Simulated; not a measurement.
# Cd4Au4Eu4, PBE: a self-consistent calculation at fixed positions

Program: an electronic-structure code (development build), plane waves with its own PAW datasets. The cell is strained, with displaced atoms. It was generated, and needn't be a real material.

## Input

Lengths are in Å, energies in eV and positions fractional. Keys for the starting density, mixing and convergence are left out.

```yaml
crystal:
  lattice:
    - [7.608088, 0.020191, 0.017278]
    - [0.012047, 4.485138, -0.017187]
    - [0.020101, -0.033513, 9.012872]
  atoms:
    - { symbol: Cd, position: [0.139836, 0.309415, 0.083364] }
    - { symbol: Cd, position: [0.349481, 0.730355, 0.551572] }
    - { symbol: Cd, position: [0.580833, 0.225184, 0.421219] }
    - { symbol: Cd, position: [0.817, 0.772036, 0.907578] }
    - { symbol: Au, position: [0.303869, 0.315364, 0.422735] }
    - { symbol: Au, position: [0.210972, 0.786152, 0.875879] }
    - { symbol: Au, position: [0.748292, 0.224327, 0.1146] }
    - { symbol: Au, position: [0.727138, 0.755337, 0.658652] }
    - { symbol: Eu, position: [0.033637, 0.262112, 0.668162] }
    - { symbol: Eu, position: [0.464365, 0.748415, 0.216473] }
    - { symbol: Eu, position: [0.520606, 0.287117, 0.802745] }
    - { symbol: Eu, position: [0.960678, 0.715889, 0.314438] }
kpoints:
  mp_grid: { grid: [3, 4, 2], shift: [0.0, 0.5, 0.0] }
magnetization:
  spin_polarized: false
scf:
  occupations: { method: fermi_dirac }
  lower_state_search: "off"
hamiltonian:
  pseudopotentials: { kind: paw }
  xc: pbe
basis:
  ecutwfc: 420
```

## Result

- Free energy: -120655.7279 eV per cell, -10054.6440 eV per atom (its zero depends on the PAW datasets)
- Energy extrapolated to zero smearing: -120653.9301 eV per cell
- Valence electrons: 224
- k-points at the start of the run: 12
- Spin: not polarised

Electrons near each atom are the smooth valence density's integral over a sphere (radii in Å: Cd 1.40, Au 1.40, Eu 1.40). The spheres may overlap, only waves up to 11 Å⁻¹ are summed, and the values aren't ionic charges.

| Atom | Electrons |
|---|---|
| Cd 1 | 18.71 |
| Cd 2 | 19.20 |
| Cd 3 | 19.31 |
| Cd 4 | 18.96 |
| Au 5 | 18.55 |
| Au 6 | 17.78 |
| Au 7 | 17.80 |
| Au 8 | 17.99 |
| Eu 9 | 14.70 |
| Eu 10 | 14.75 |
| Eu 11 | 14.70 |
| Eu 12 | 14.66 |

Long-wave Fourier components of the smooth valence density, as its integral over the cell times exp(-iG·r), in electrons:

| h k l | d, Å | Re | Im |
|---|---|---|---|
| 0 0 1 | 9.013 | -7.24 | 4.16 |
| 1 0 0 | 7.608 | -12.2 | -2.95 |
| 1 0 1 | 5.827 | 23.8 | 19.3 |
| 1 0 -1 | 5.801 | 33.5 | 8.19 |
| 0 0 2 | 4.506 | 4.55 | 4.40 |
| 0 1 0 | 4.485 | -9.63 | 2.20 |
| 0 1 -1 | 4.027 | 28.2 | -2.88 |
| 0 1 1 | 4.003 | -16.3 | 7.53 |
| 1 0 2 | 3.885 | 4.84 | -28.5 |
| 1 1 0 | 3.873 | -6.94 | 20.0 |
| 1 0 -2 | 3.869 | -11.1 | -6.11 |
| 1 -1 0 | 3.855 | 3.51 | 6.52 |
| 2 0 0 | 3.804 | -18.3 | -1.52 |
| 1 1 -1 | 3.564 | -6.38 | -4.89 |

This state isn't known to be the ground state.
